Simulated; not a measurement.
# Ba16O16, PBE +U: a self-consistent calculation at fixed positions

Program: an electronic-structure code (development build), plane waves with its own PAW datasets. The cell is a crystal's, with a point defect. It was generated, and needn't be a real material.

## Input

Lengths are in Å, energies in eV and positions fractional. Keys for the starting density, mixing and convergence are left out.

```yaml
crystal:
  lattice:
    - [-5.58078796, 5.58078796, 5.58078796]
    - [5.58078796, -5.58078796, 5.58078796]
    - [5.58078796, 5.58078796, -5.58078796]
  atoms:
    - { symbol: Ba, position: [0.991587584, 0.991587584, 0.0] }
    - { symbol: Ba, position: [0.991587584, 0.25, 0.741587584] }
    - { symbol: Ba, position: [0.0, 0.5, 0.5] }
    - { symbol: Ba, position: [0.0, 0.75, 0.25] }
    - { symbol: Ba, position: [0.25, 0.991587584, 0.741587584] }
    - { symbol: Ba, position: [0.25, 0.25, 0.5] }
    - { symbol: Ba, position: [0.25, 0.508412416, 0.258412416] }
    - { symbol: Ba, position: [0.25, 0.75, 0.0] }
    - { symbol: Ba, position: [0.5, 0.0, 0.5] }
    - { symbol: Ba, position: [0.508412416, 0.25, 0.258412416] }
    - { symbol: Ba, position: [0.508412416, 0.508412416, 0.0] }
    - { symbol: Ba, position: [0.5, 0.75, 0.75] }
    - { symbol: Ba, position: [0.75, 0.0, 0.25] }
    - { symbol: Ba, position: [0.75, 0.25, 0.0] }
    - { symbol: Ba, position: [0.75, 0.5, 0.75] }
    - { symbol: Ba, position: [0.75, 0.75, 0.5] }
    - { symbol: O, position: [0.5, 0.5, 0.5] }
    - { symbol: O, position: [0.5, 0.75, 0.25] }
    - { symbol: O, position: [0.5, 0.0, 0.0] }
    - { symbol: O, position: [0.5, 0.25, 0.75] }
    - { symbol: O, position: [0.75, 0.5, 0.25] }
    - { symbol: O, position: [0.75, 0.75, 0.0] }
    - { symbol: O, position: [0.75, 0.0, 0.75] }
    - { symbol: O, position: [0.75, 0.25, 0.5] }
    - { symbol: O, position: [0.0, 0.5, 0.0] }
    - { symbol: O, position: [0.0, 0.75, 0.75] }
    - { symbol: O, position: [0.0, 0.0, 0.5] }
    - { symbol: O, position: [0.0, 0.25, 0.25] }
    - { symbol: O, position: [0.25, 0.5, 0.75] }
    - { symbol: O, position: [0.25, 0.75, 0.5] }
    - { symbol: O, position: [0.25, 0.0, 0.25] }
    - { symbol: O, position: [0.25, 0.25, 0.0], spin: 1.0 }
kpoints:
  mp_grid: { grid: [3, 3, 3], shift: [0.0, 0.0, 0.0] }
magnetization:
  spin_polarized: true
scf:
  occupations: { method: gaussian, width: 0.0347 }
hamiltonian:
  pseudopotentials: { kind: paw }
  xc: pbe
  hubbard:
    projectors: all-electron-ortho-atomic
    sites: [{ species: O, l: p, u_eff: 8.81 }]
basis:
  ecutwfc: 420
total_charge: 1
```

## Result

- Free energy: -104288.9266 eV per cell, -3259.0290 eV per atom (its zero depends on the PAW datasets)
- Energy extrapolated to zero smearing: -104288.9266 eV per cell
- Valence electrons: 255
- k-points at the start of the run: 14 (the crystal's symmetry wasn't imposed)
- Spin: collinear

Electrons near each atom are the smooth valence density's integral over a sphere (radii in Å: Ba 1.40, O 0.95). The spheres may overlap, only waves up to 11 Å⁻¹ are summed, and the values aren't ionic charges. The spin moments are the program's own, from other spheres that don't overlap.

| Atom | Electrons | Spin moment, μB |
|---|---|---|
| Ba 1 | 7.36 | 0.00 |
| Ba 2 | 7.36 | 0.00 |
| Ba 3 | 7.36 | 0.00 |
| Ba 4 | 7.36 | 0.00 |
| Ba 5 | 7.36 | 0.00 |
| Ba 6 | 7.37 | 0.00 |
| Ba 7 | 7.36 | 0.00 |
| Ba 8 | 7.36 | 0.00 |
| Ba 9 | 7.36 | 0.00 |
| Ba 10 | 7.36 | 0.00 |
| Ba 11 | 7.36 | 0.00 |
| Ba 12 | 7.36 | 0.00 |
| Ba 13 | 7.36 | 0.00 |
| Ba 14 | 7.36 | 0.00 |
| Ba 15 | 7.36 | 0.00 |
| Ba 16 | 7.36 | 0.00 |
| O 17 | 5.69 | 0.00 |
| O 18 | 5.69 | 0.00 |
| O 19 | 5.69 | 0.00 |
| O 20 | 5.69 | 0.00 |
| O 21 | 5.69 | 0.00 |
| O 22 | 5.71 | 0.00 |
| O 23 | 5.69 | 0.00 |
| O 24 | 5.71 | 0.00 |
| O 25 | 5.69 | 0.00 |
| O 26 | 5.69 | 0.00 |
| O 27 | 5.69 | 0.00 |
| O 28 | 5.69 | 0.00 |
| O 29 | 5.69 | 0.00 |
| O 30 | 5.71 | 0.00 |
| O 31 | 5.69 | 0.00 |
| O 32 | 5.45 | 0.93 |

Long-wave Fourier components of the smooth valence density, as its integral over the cell times exp(-iG·r), in electrons:

| h k l | d, Å | Re | Im |
|---|---|---|---|
| 1 0 0 | 7.892 | 0.00 | 2.03 |
| 0 0 1 | 7.892 | -2.00 | 0.00 |
| 0 1 0 | 7.892 | 0.00 | 2.03 |
| 0 1 -1 | 7.892 | 0.00 | 2.00 |
| 1 0 -1 | 7.892 | 0.00 | 2.00 |
| 1 -1 0 | 7.892 | -2.03 | 0.00 |
| 1 1 -1 | 5.581 | 0.42 | 0.00 |
| 1 -1 1 | 5.581 | -0.42 | 0.00 |
| 1 -1 -1 | 5.581 | -0.42 | 0.00 |
| 1 0 1 | 4.557 | 0.00 | 1.53 |
| 1 1 0 | 4.557 | 1.56 | 0.00 |
| 1 1 -2 | 4.557 | 1.44 | 0.00 |
| 0 1 1 | 4.557 | 0.00 | 1.53 |
| 0 1 -2 | 4.557 | 0.00 | 1.44 |

This state isn't known to be the ground state.
